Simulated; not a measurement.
# LaS, a composed functional: a self-consistent calculation at fixed positions

Program: an electronic-structure code (development build), plane waves with its own PAW datasets. The cell is a crystal's, with a point defect. It was generated, and needn't be a real material.

## Input

Lengths are in Å, energies in eV and positions fractional. Keys for the starting density, mixing and convergence are left out.

```yaml
crystal:
  lattice:
    - [0.016067, 3.146441, 3.059163]
    - [3.293192, -0.174657, 3.249887]
    - [3.233128, 3.277102, -0.114593]
  atoms:
    - { symbol: La, position: [0.995931, 0.003482, 0.987822] }
    - { symbol: S, position: [0.506536, 0.495053, 0.510896] }
kpoints:
  mp_grid: { grid: [5, 5, 5], shift: [0.0, 0.0, 0.0] }
magnetization:
  spin_polarized: false
scf:
  occupations: { method: fermi_dirac }
  lower_state_search: "off"
hamiltonian:
  pseudopotentials: { kind: paw }
  xc:
    exchange: { pbe: { weight: 1.0, kappa: 0.661, mu: 0.2523 } }
    correlation: pbe
basis:
  ecutwfc: 420
```

## Result

- Free energy: -7187.5693 eV per cell, -3593.7847 eV per atom (its zero depends on the PAW datasets)
- Energy extrapolated to zero smearing: -7187.5373 eV per cell
- Valence electrons: 17
- k-points at the start of the run: 63
- Spin: not polarised

Electrons near each atom are the smooth valence density's integral over a sphere (radii in Å: La 1.40, S 1.32). The spheres may overlap, only waves up to 11 Å⁻¹ are summed, and the values aren't ionic charges.

| Atom | Electrons |
|---|---|
| La 1 | 8.08 |
| S 2 | 5.21 |

Long-wave Fourier components of the smooth valence density, as its integral over the cell times exp(-iG·r), in electrons:

| h k l | d, Å | Re | Im |
|---|---|---|---|
| 0 1 0 | 3.920 | 1.92 | -0.25 |
| 0 0 1 | 3.825 | 1.85 | 0.69 |
| 1 1 1 | 3.651 | 1.73 | 0.71 |
| 1 0 0 | 3.625 | 1.72 | 0.28 |
| 1 0 1 | 3.288 | 7.61 | 0.13 |
| 0 1 1 | 3.254 | 7.52 | 0.13 |
| 1 1 0 | 3.201 | 7.32 | -0.01 |
| 0 1 -1 | 2.409 | 4.15 | -0.09 |
| 1 -1 0 | 2.327 | 3.77 | 0.01 |
| 1 2 1 | 2.308 | 3.68 | 0.07 |
| 1 1 2 | 2.299 | 3.61 | 0.15 |
| 1 0 -1 | 2.257 | 3.43 | -0.07 |
| 2 1 1 | 2.193 | 3.12 | 0.07 |
| 1 -1 1 | 2.041 | 0.80 | 0.30 |

This state isn't known to be the ground state.
